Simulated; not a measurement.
# Li3C, revPBE0: a self-consistent calculation at fixed positions

Program: an electronic-structure code (development build), plane waves with its own PAW datasets. The cell is a known structure type with other elements put in, at an estimated volume. It was generated, and needn't be a real material.

## Input

Lengths are in Å, energies in eV and positions fractional. Keys for the starting density, mixing and convergence are left out.

```yaml
crystal:
  lattice:
    - [1.84472, 3.195153, 0.0]
    - [-1.84473, 3.195153, 0.0]
    - [0.0, 0.0, 3.89383]
  atoms:
    - { symbol: Li, position: [0.0, 0.0, 0.5] }
    - { symbol: Li, position: [0.3333, 0.3334, 0.0] }
    - { symbol: Li, position: [0.6666, 0.6667, 0.0] }
    - { symbol: C, position: [0.0, 0.0, 0.0] }
kpoints:
  mp_grid: { grid: [4, 4, 3], shift: [0, 0, 0] }
magnetization:
  spin_polarized: false
scf:
  occupations: { method: fermi_dirac }
hamiltonian:
  pseudopotentials: { kind: paw }
  xc: revpbe0
basis:
  ecutwfc: 420
```

## Result

The hybrid ran on the mesh above. Its free energy and density were then corrected to a 6×6×5 mesh, by adding the change that a revPBE run showed between the two meshes.

- Free energy: -864.5340 eV per cell, -216.1335 eV per atom (its zero depends on the PAW datasets)
- Valence electrons: 13
- k-points at the start of the run: 14
- Spin: not polarised

Electrons near each atom are the smooth valence density's integral over a sphere (radii in Å: Li 1.40, C 1.06). The spheres may overlap, only waves up to 11 Å⁻¹ are summed, and the values aren't ionic charges.

| Atom | Electrons |
|---|---|
| Li 1 | 3.32 |
| Li 2 | 3.33 |
| Li 3 | 3.33 |
| C 4 | 3.56 |

Long-wave Fourier components of the smooth valence density, as its integral over the cell times exp(-iG·r), in electrons:

| h k l | d, Å | Re | Im |
|---|---|---|---|
| 0 0 1 | 3.894 | 5.34 | 0.00 |
| 1 0 0 | 3.195 | 2.65 | 0.00 |
| 0 1 0 | 3.195 | 2.65 | 0.00 |
| 1 1 0 | 3.195 | 2.66 | 0.00 |
| 1 0 1 | 2.470 | -1.60 | 0.00 |
| 1 0 -1 | 2.470 | -1.60 | 0.00 |
| 0 1 1 | 2.470 | -1.60 | 0.00 |
| 0 1 -1 | 2.470 | -1.60 | 0.00 |
| 1 1 1 | 2.470 | -1.59 | 0.00 |
| 1 1 -1 | 2.470 | -1.59 | 0.00 |
| 0 0 2 | 1.947 | 5.38 | 0.00 |
| 1 -1 0 | 1.845 | 5.10 | 0.00 |
| 1 2 0 | 1.845 | 5.10 | 0.00 |
| 2 1 0 | 1.845 | 5.10 | 0.00 |

This state isn't known to be the ground state.
